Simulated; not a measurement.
# KAu2Se4Sb, LDA with spin-orbit coupling: a self-consistent calculation at fixed positions

Program: an electronic-structure code (development build), plane waves with its own PAW datasets. The cell is a known structure type with other elements put in, at an estimated volume. It was generated, and needn't be a real material.

## Input

Lengths are in Å, energies in eV and positions fractional. Keys for the starting density, mixing and convergence are left out.

```yaml
crystal:
  lattice:
    - [-3.520148, 3.520148, 4.313536]
    - [3.520148, -3.520148, 4.313536]
    - [3.520148, 3.520148, -4.313536]
  atoms:
    - { symbol: K, position: [0.0, 0.0, 0.0] }
    - { symbol: Au, position: [0.75, 0.25, 0.5] }
    - { symbol: Au, position: [0.25, 0.75, 0.5] }
    - { symbol: Se, position: [0.857, 0.459, 0.0] }
    - { symbol: Se, position: [0.541, 0.541, 0.398] }
    - { symbol: Se, position: [0.459, 0.857, 0.0] }
    - { symbol: Se, position: [0.143, 0.143, 0.602] }
    - { symbol: Sb, position: [0.5, 0.5, 0.0] }
kpoints:
  mp_grid: { grid: [4, 4, 4], shift: [0.5, 0.5, 0.5] }
magnetization:
  noncollinear: true
  spin_orbit: true
scf:
  occupations: { method: cold, width: 0.1969 }
hamiltonian:
  pseudopotentials: { kind: paw_fr }
  xc: lda
basis:
  ecutwfc: 420
```

## Result

- Free energy: -55171.0000 eV per cell, -6896.3750 eV per atom (its zero depends on the PAW datasets)
- Energy extrapolated to zero smearing: -55171.0099 eV per cell
- Valence electrons: 126
- k-points at the start of the run: 11
- Spin: spinor wavefunctions, with every site's spin moment under 0.01 μB

Electrons near each atom are the smooth valence density's integral over a sphere (radii in Å: K 1.40, Au 1.40, Se 1.40, Sb 1.40). The spheres may overlap, only waves up to 11 Å⁻¹ are summed, and the values aren't ionic charges.

| Atom | Electrons |
|---|---|
| K 1 | 7.84 |
| Au 2 | 17.79 |
| Au 3 | 17.79 |
| Se 4 | 15.08 |
| Se 5 | 15.08 |
| Se 6 | 15.08 |
| Se 7 | 15.08 |
| Sb 8 | 13.44 |

Long-wave Fourier components of the smooth valence density, as its integral over the cell times exp(-iG·r), in electrons:

| h k l | d, Å | Re | Im |
|---|---|---|---|
| 0 1 0 | 5.455 | -14.7 | 0.00 |
| 0 1 -1 | 5.455 | -14.7 | 0.00 |
| 1 0 0 | 5.455 | -14.7 | 0.00 |
| 1 0 -1 | 5.455 | -14.7 | 0.00 |
| 0 0 1 | 4.978 | -7.30 | 0.00 |
| 1 -1 0 | 4.978 | -7.30 | 0.00 |
| 1 1 -1 | 4.314 | -32.9 | 0.00 |
| 1 -1 1 | 3.520 | 3.89 | 0.00 |
| 1 -1 -1 | 3.520 | 3.89 | 0.00 |
| 0 2 -1 | 3.260 | 37.9 | 37.7 |
| 1 1 0 | 3.260 | 37.9 | -37.7 |
| 1 1 -2 | 3.260 | 37.9 | -37.7 |
| 2 0 -1 | 3.260 | 37.9 | 37.7 |
| 0 1 1 | 2.958 | 2.15 | 20.6 |

This state isn't known to be the ground state.
